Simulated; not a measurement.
# Ta2Ga6, r2SCAN: a self-consistent calculation at fixed positions

Program: an electronic-structure code (development build), plane waves with its own PAW datasets. The cell is a slab in vacuum. It was generated, and needn't be a real material.

## Input

Lengths are in Å, energies in eV and positions fractional. Keys for the starting density, mixing and convergence are left out.

```yaml
crystal:
  lattice:
    - [3.65528, 0.0, 0.0]
    - [1.850459, -4.677329, 0.0]
    - [0.0, 0.0, 14.054339]
  atoms:
    - { symbol: Ta, position: [0.126775, 0.744247, 0.212114] }
    - { symbol: Ta, position: [0.305806, 0.447255, 0.449582] }
    - { symbol: Ga, position: [0.594078, 0.861056, 0.096782] }
    - { symbol: Ga, position: [0.724017, 0.599219, 0.329393] }
    - { symbol: Ga, position: [0.27751, 0.453533, 0.029592] }
    - { symbol: Ga, position: [0.46191, 0.160483, 0.274472] }
    - { symbol: Ga, position: [0.861099, 0.317034, 0.149951] }
    - { symbol: Ga, position: [0.013405, 0.033651, 0.401076] }
kpoints:
  mp_grid: { grid: [5, 4, 1], shift: [0.0, 0.0, 0.0] }
magnetization:
  spin_polarized: false
scf:
  occupations: { method: fermi_dirac }
  lower_state_search: "off"
hamiltonian:
  pseudopotentials: { kind: paw }
  xc: r2scan
basis:
  ecutwfc: 500
```

## Result

- Free energy: -42626.0885 eV per cell, -5328.2611 eV per atom (its zero depends on the PAW datasets)
- Energy extrapolated to zero smearing: -42625.9963 eV per cell
- Valence electrons: 104
- k-points at the start of the run: 11
- Spin: not polarised

Electrons near each atom are the smooth valence density's integral over a sphere (radii in Å: Ta 1.40, Ga 1.40). The spheres may overlap, only waves up to 11 Å⁻¹ are summed, and the values aren't ionic charges.

| Atom | Electrons |
|---|---|
| Ta 1 | 11.44 |
| Ta 2 | 11.02 |
| Ga 3 | 12.24 |
| Ga 4 | 12.53 |
| Ga 5 | 11.94 |
| Ga 6 | 12.41 |
| Ga 7 | 12.35 |
| Ga 8 | 12.22 |

Long-wave Fourier components of the smooth valence density, as its integral over the cell times exp(-iG·r), in electrons:

| h k l | d, Å | Re | Im |
|---|---|---|---|
| 0 0 1 | 14.054 | 3.13 | -67.2 |
| 0 0 2 | 7.027 | -3.46 | -0.28 |
| 0 0 3 | 4.685 | 3.29 | -20.4 |
| 0 1 0 | 4.677 | -9.48 | -3.39 |
| 0 1 1 | 4.438 | -4.67 | 3.65 |
| 0 1 -1 | 4.438 | -3.65 | 2.59 |
| 0 1 2 | 3.894 | -6.39 | -1.71 |
| 0 1 -2 | 3.894 | -11.6 | -3.37 |
| 0 0 4 | 3.514 | -5.41 | -1.90 |
| 1 1 0 | 3.410 | -2.85 | 6.17 |
| 1 0 0 | 3.399 | -1.95 | -2.40 |
| 1 1 1 | 3.314 | -11.2 | 4.29 |
| 1 1 -1 | 3.314 | -7.75 | -0.35 |
| 0 1 3 | 3.310 | -3.98 | 2.72 |

This state isn't known to be the ground state.
